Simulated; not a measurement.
# Cl4Zr2, r2SCAN: a self-consistent calculation at fixed positions

Program: an electronic-structure code (development build), plane waves with its own PAW datasets. The cell is disordered. It was generated, and needn't be a real material.

## Input

Lengths are in Å, energies in eV and positions fractional. Keys for the starting density, mixing and convergence are left out.

```yaml
crystal:
  lattice:
    - [4.451745, 0.522187, 0.330927]
    - [-0.3953, 5.086115, -0.327417]
    - [0.804185, 0.460328, 5.870436]
  atoms:
    - { symbol: Cl, position: [0.675844, 0.535123, 0.10704] }
    - { symbol: Cl, position: [0.525714, 0.189188, 0.380295] }
    - { symbol: Zr, position: [0.748478, 0.031066, 0.876854] }
    - { symbol: Zr, position: [0.257588, 0.515429, 0.790143] }
    - { symbol: Cl, position: [0.157635, 0.514839, 0.314432] }
    - { symbol: Cl, position: [0.707892, 0.76613, 0.45427] }
kpoints:
  mp_grid: { grid: [4, 4, 3], shift: [0.5, 0.0, 0.0] }
magnetization:
  spin_polarized: false
scf:
  occupations: { method: gaussian, width: 0.0873 }
  lower_state_search: "off"
hamiltonian:
  pseudopotentials: { kind: paw }
  xc: r2scan
basis:
  ecutwfc: 500
```

## Result

- Free energy: -12722.2509 eV per cell, -2120.3752 eV per atom (its zero depends on the PAW datasets)
- Energy extrapolated to zero smearing: -12722.2407 eV per cell
- Valence electrons: 52
- k-points at the start of the run: 24
- Spin: not polarised

Electrons near each atom are the smooth valence density's integral over a sphere (radii in Å: Cl 1.28, Zr 1.40). The spheres may overlap, only waves up to 11 Å⁻¹ are summed, and the values aren't ionic charges.

| Atom | Electrons |
|---|---|
| Cl 1 | 6.40 |
| Cl 2 | 6.34 |
| Zr 3 | 9.70 |
| Zr 4 | 9.73 |
| Cl 5 | 6.37 |
| Cl 6 | 6.35 |

Long-wave Fourier components of the smooth valence density, as its integral over the cell times exp(-iG·r), in electrons:

| h k l | d, Å | Re | Im |
|---|---|---|---|
| 0 0 1 | 5.803 | 1.63 | 1.38 |
| 0 1 0 | 5.109 | -8.28 | 1.15 |
| 1 0 0 | 4.386 | -6.16 | 5.72 |
| 1 0 1 | 3.931 | 4.58 | 5.36 |
| 0 1 -1 | 3.842 | 0.26 | -5.11 |
| 0 1 1 | 3.827 | -0.32 | 2.17 |
| 1 1 0 | 3.386 | -3.67 | 15.7 |
| 1 -1 0 | 3.273 | -0.02 | 10.5 |
| 1 0 -1 | 3.184 | -0.88 | 1.20 |
| 1 1 1 | 3.158 | -0.44 | 3.84 |
| 1 -1 1 | 3.074 | -10.7 | 3.22 |
| 0 0 2 | 2.901 | -3.37 | 13.2 |
| 1 1 -1 | 2.736 | 11.4 | -3.57 |
| 1 0 2 | 2.703 | -2.42 | 8.61 |

This state isn't known to be the ground state.
